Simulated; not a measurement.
# Bi4Th2, r2SCAN: a self-consistent calculation at fixed positions

Program: an electronic-structure code (development build), plane waves with its own PAW datasets. The cell is disordered. It was generated, and needn't be a real material.

## Input

Lengths are in Å, energies in eV and positions fractional. Keys for the starting density, mixing and convergence are left out.

```yaml
crystal:
  lattice:
    - [5.827227, -0.798569, 0.597148]
    - [-0.137609, 6.648927, -0.730653]
    - [-0.213042, 0.65168, 5.07649]
  atoms:
    - { symbol: Bi, position: [0.48301, 0.737199, 0.483195] }
    - { symbol: Bi, position: [0.184673, 0.303875, 0.524561] }
    - { symbol: Bi, position: [0.349841, 0.502893, 0.009933] }
    - { symbol: Bi, position: [0.757694, 0.797815, 0.95283] }
    - { symbol: Th, position: [0.821195, 0.304992, 0.04803] }
    - { symbol: Th, position: [0.278926, 0.989343, 0.004901] }
kpoints:
  mp_grid: { grid: [3, 3, 4], shift: [0.0, 0.5, 0.0] }
magnetization:
  spin_polarized: false
scf:
  occupations: { method: fermi_dirac, width: 0.1107 }
  lower_state_search: "off"
hamiltonian:
  pseudopotentials: { kind: paw }
  xc: r2scan
basis:
  ecutwfc: 500
```

## Result

- Free energy: -76131.6928 eV per cell, -12688.6155 eV per atom (its zero depends on the PAW datasets)
- Energy extrapolated to zero smearing: -76131.6016 eV per cell
- Valence electrons: 84
- k-points at the start of the run: 19
- Spin: not polarised

Electrons near each atom are the smooth valence density's integral over a sphere (radii in Å: Bi 1.40, Th 1.40). The spheres may overlap, only waves up to 11 Å⁻¹ are summed, and the values aren't ionic charges.

| Atom | Electrons |
|---|---|
| Bi 1 | 13.01 |
| Bi 2 | 13.03 |
| Bi 3 | 13.14 |
| Bi 4 | 13.07 |
| Th 5 | 8.51 |
| Th 6 | 8.55 |

Long-wave Fourier components of the smooth valence density, as the integral over the cell of the density times exp(-iG·r), in electrons:

| h k l | d, Å | Re | Im |
|---|---|---|---|
| 0 1 0 | 6.596 | -8.23 | 5.20 |
| 1 0 0 | 5.824 | -11.8 | -11.1 |
| 0 0 1 | 5.116 | 14.8 | 0.75 |
| 1 -1 0 | 4.778 | 16.5 | 25.0 |
| 0 1 1 | 4.095 | -0.94 | 5.38 |
| 1 1 0 | 4.044 | -8.44 | -9.46 |
| 0 1 -1 | 3.992 | 2.89 | 2.35 |
| 1 0 1 | 3.934 | 1.11 | 12.5 |
| 1 0 -1 | 3.760 | 2.55 | 9.18 |
| 1 -1 1 | 3.525 | 1.20 | -5.09 |
| 1 -1 -1 | 3.461 | 1.57 | -14.5 |
| 0 2 0 | 3.298 | -12.9 | 12.0 |
| 1 1 1 | 3.249 | 4.46 | 6.40 |
| 1 1 -1 | 3.101 | 8.53 | 15.9 |

This state isn't known to be the ground state.
